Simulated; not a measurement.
# O8La4AuLi, PBE: a self-consistent calculation at fixed positions

Program: an electronic-structure code (development build), plane waves with its own PAW datasets. The cell is a slab in vacuum. It was generated, and needn't be a real material.

## Input

Lengths are in Å, energies in eV and positions fractional. Keys for the starting density, mixing and convergence are left out.

```yaml
crystal:
  lattice:
    - [5.712241, 0.0, 0.0]
    - [-2.821549, -8.374276, 0.0]
    - [0.0, 0.0, 12.993372]
  atoms:
    - { symbol: O, position: [0.784881, 0.067554, 0.047393] }
    - { symbol: O, position: [0.412174, 0.31425, 0.213447] }
    - { symbol: O, position: [0.283519, 0.068538, 0.048438] }
    - { symbol: O, position: [0.925794, 0.316087, 0.206102] }
    - { symbol: La, position: [0.028709, 0.037574, 0.218084] }
    - { symbol: La, position: [0.178168, 0.344466, 0.028942] }
    - { symbol: La, position: [0.805435, 0.585745, 0.191497] }
    - { symbol: La, position: [0.407146, 0.795469, 0.058319] }
    - { symbol: Au, position: [0.222937, 0.439753, 0.286468] }
    - { symbol: O, position: [0.669802, 0.816341, 0.207904] }
    - { symbol: O, position: [0.032522, 0.568666, 0.05202] }
    - { symbol: O, position: [0.540011, 0.570892, 0.047844] }
    - { symbol: O, position: [0.165007, 0.810234, 0.207804] }
    - { symbol: Li, position: [0.607656, 0.188121, 0.123417] }
kpoints:
  mp_grid: { grid: [4, 2, 1], shift: [0.0, 0.5, 0.0] }
magnetization:
  spin_polarized: false
scf:
  occupations: { method: gaussian, width: 0.0452 }
  lower_state_search: "off"
hamiltonian:
  pseudopotentials: { kind: paw }
  xc: pbe
basis:
  ecutwfc: 420
```

## Result

- Free energy: -42902.8101 eV per cell, -3064.4864 eV per atom (its zero depends on the PAW datasets)
- Energy extrapolated to zero smearing: -42902.8029 eV per cell
- Valence electrons: 114
- k-points at the start of the run: 4
- Spin: not polarised

Electrons near each atom are the smooth valence density's integral over a sphere (radii in Å: O 0.95, La 1.40, Au 1.40, Li 1.40). The spheres may overlap, only waves up to 11 Å⁻¹ are summed, and the values aren't ionic charges.

| Atom | Electrons |
|---|---|
| O 1 | 5.47 |
| O 2 | 5.56 |
| O 3 | 5.46 |
| O 4 | 5.59 |
| La 5 | 8.20 |
| La 6 | 8.16 |
| La 7 | 8.33 |
| La 8 | 8.23 |
| Au 9 | 17.91 |
| O 10 | 5.59 |
| O 11 | 5.63 |
| O 12 | 5.62 |
| O 13 | 5.59 |
| Li 14 | 3.18 |

Long-wave Fourier components of the smooth valence density, as the integral over the cell of the density times exp(-iG·r), in electrons:

| h k l | d, Å | Re | Im |
|---|---|---|---|
| 0 0 1 | 12.993 | 52.3 | -75.6 |
| 0 1 0 | 8.374 | -16.9 | -4.75 |
| 0 1 1 | 7.039 | -2.70 | 15.8 |
| 0 1 -1 | 7.039 | 4.70 | -11.9 |
| 0 0 2 | 6.497 | -16.0 | -37.9 |
| 1 0 0 | 5.413 | 8.30 | -19.5 |
| 1 -1 0 | 5.400 | 8.51 | 19.0 |
| 0 1 2 | 5.133 | 14.5 | -2.21 |
| 0 1 -2 | 5.133 | 3.98 | 9.10 |
| 1 0 1 | 4.997 | -13.7 | -12.3 |
| 1 0 -1 | 4.997 | 10.4 | 6.43 |
| 1 -1 1 | 4.986 | 9.28 | -5.14 |
| 1 -1 -1 | 4.986 | -12.8 | 12.5 |
| 0 0 3 | 4.331 | 5.02 | 7.13 |

This state isn't known to be the ground state.
